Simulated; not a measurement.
# B4Ru2, BLYP: a self-consistent calculation at fixed positions

Program: an electronic-structure code (development build), plane waves with its own PAW datasets. The cell is strained, with displaced atoms. It was generated, and needn't be a real material.

## Input

Lengths are in Å, energies in eV and positions fractional. Keys for the starting density, mixing and convergence are left out.

```yaml
crystal:
  lattice:
    - [4.681189, -0.001785, -0.018996]
    - [-0.001101, 3.039983, 0.064382]
    - [-0.016542, 0.090899, 4.061058]
  atoms:
    - { symbol: B, position: [0.038047, 0.200489, 0.658613] }
    - { symbol: B, position: [0.430835, 0.294821, 0.585503] }
    - { symbol: B, position: [0.614774, 0.773899, 0.382446] }
    - { symbol: B, position: [0.93505, 0.744723, 0.341858] }
    - { symbol: Ru, position: [0.22091, 0.276436, 0.185102] }
    - { symbol: Ru, position: [0.725695, 0.734335, 0.800519] }
kpoints:
  mp_grid: { grid: [4, 6, 5], shift: [0.0, 0.5, 0.5] }
magnetization:
  spin_polarized: false
scf:
  occupations: { method: fermi_dirac }
  lower_state_search: "off"
hamiltonian:
  pseudopotentials: { kind: paw }
  xc: blyp
basis:
  ecutwfc: 420
```

## Result

- Free energy: -12408.2187 eV per cell, -2068.0364 eV per atom (its zero depends on the PAW datasets)
- Energy extrapolated to zero smearing: -12408.1881 eV per cell
- Valence electrons: 44
- k-points at the start of the run: 60
- Spin: not polarised

Electrons near each atom are the smooth valence density's integral over a sphere (radii in Å: B 1.15, Ru 1.40). The spheres may overlap, only waves up to 11 Å⁻¹ are summed, and the values aren't ionic charges.

| Atom | Electrons |
|---|---|
| B 1 | 3.15 |
| B 2 | 3.40 |
| B 3 | 3.87 |
| B 4 | 3.57 |
| Ru 5 | 15.72 |
| Ru 6 | 15.96 |

Long-wave Fourier components of the smooth valence density, as its integral over the cell times exp(-iG·r), in electrons:

| h k l | d, Å | Re | Im |
|---|---|---|---|
| 1 0 0 | 4.681 | 0.91 | 0.93 |
| 0 0 1 | 4.058 | 3.12 | 0.02 |
| 1 0 -1 | 3.079 | 17.2 | 1.86 |
| 1 0 1 | 3.054 | -15.7 | -4.12 |
| 0 1 0 | 3.038 | -2.38 | 0.29 |
| 1 -1 0 | 2.549 | 18.1 | 3.23 |
| 1 1 0 | 2.548 | -17.5 | -1.86 |
| 0 1 1 | 2.484 | -12.7 | -0.13 |
| 0 1 -1 | 2.383 | 10.7 | -1.11 |
| 2 0 0 | 2.341 | -11.9 | -4.80 |
| 1 -1 -1 | 2.199 | 1.96 | 0.45 |
| 1 1 1 | 2.190 | -1.86 | -0.12 |
| 1 1 -1 | 2.127 | -5.53 | -1.34 |
| 1 -1 1 | 2.120 | 4.44 | 1.54 |

This state isn't known to be the ground state.
